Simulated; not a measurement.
# SmO, PBE +U: a self-consistent calculation at fixed positions

Program: an electronic-structure code (development build), plane waves with its own PAW datasets. The cell is a known structure type with other elements put in, at an estimated volume. It was generated, and needn't be a real material.

## Input

Lengths are in Å, energies in eV and positions fractional. Keys for the starting density, mixing and convergence are left out.

```yaml
crystal:
  lattice:
    - [0.0, 2.60278376, 2.60278376]
    - [2.60278376, 0.0, 2.60278376]
    - [2.60278376, 2.60278376, 0.0]
  atoms:
    - { symbol: Sm, position: [0.0, 0.0, 0.0], spin: 6.0 }
    - { symbol: O, position: [0.5, 0.5, 0.5] }
kpoints:
  mp_grid: { grid: [6, 6, 6], shift: [0.0, 0.0, 0.0] }
magnetization:
  spin_polarized: true
scf:
  occupations: { method: fermi_dirac, width: 0.018 }
hamiltonian:
  pseudopotentials: { kind: paw }
  xc: pbe
  hubbard:
    projectors: all-electron-ortho-atomic
    sites: [{ species: Sm, l: f, u_eff: 2.99 }]
basis:
  ecutwfc: 420
```

## Result

- Free energy: -8814.5386 eV per cell, -4407.2693 eV per atom (its zero depends on the PAW datasets)
- Energy extrapolated to zero smearing: -8814.5383 eV per cell
- Valence electrons: 22
- k-points at the start of the run: 112 (the crystal's symmetry wasn't imposed)
- Spin: collinear
- Total spin moment of the cell: about 6.0 μB

Electrons near each atom are the smooth valence density's integral over a sphere (radii in Å: Sm 1.40, O 0.95). The spheres may overlap, only waves up to 11 Å⁻¹ are summed, and the values aren't ionic charges. The spin moments are the program's own, from other spheres that don't overlap.

| Atom | Electrons | Spin moment, μB |
|---|---|---|
| Sm 1 | 13.84 | 5.69 |
| O 2 | 5.60 | -0.08 |

Eigenvalues of the Hubbard occupation matrices (spin up; spin down):

- Sm 1 4f: 0.01 0.94 0.96 0.96 0.98 0.98 0.99; 0.00 0.00 0.00 0.00 0.01 0.01 0.01

Long-wave Fourier components of the smooth valence density, as its integral over the cell times exp(-iG·r), in electrons:

| h k l | d, Å | Re | Im |
|---|---|---|---|
| 0 0 1 | 3.005 | 4.32 | 0.00 |
| 0 1 0 | 3.005 | 4.31 | 0.00 |
| 1 0 0 | 3.005 | 4.32 | 0.00 |
| 1 1 1 | 3.005 | 4.32 | 0.00 |
| 0 1 1 | 2.603 | 11.8 | 0.00 |
| 1 0 1 | 2.603 | 11.8 | 0.00 |
| 1 1 0 | 2.603 | 11.8 | 0.00 |
| 0 1 -1 | 1.840 | 7.08 | 0.00 |
| 1 0 -1 | 1.840 | 7.06 | 0.00 |
| 1 1 2 | 1.840 | 7.06 | 0.00 |
| 1 2 1 | 1.840 | 7.08 | 0.00 |
| 1 -1 0 | 1.840 | 7.08 | 0.00 |
| 2 1 1 | 1.840 | 7.06 | 0.00 |
| 0 1 2 | 1.569 | 1.15 | 0.00 |

This state isn't known to be the ground state. An open f shell has many self-consistent states, and a run often ends in a higher one.
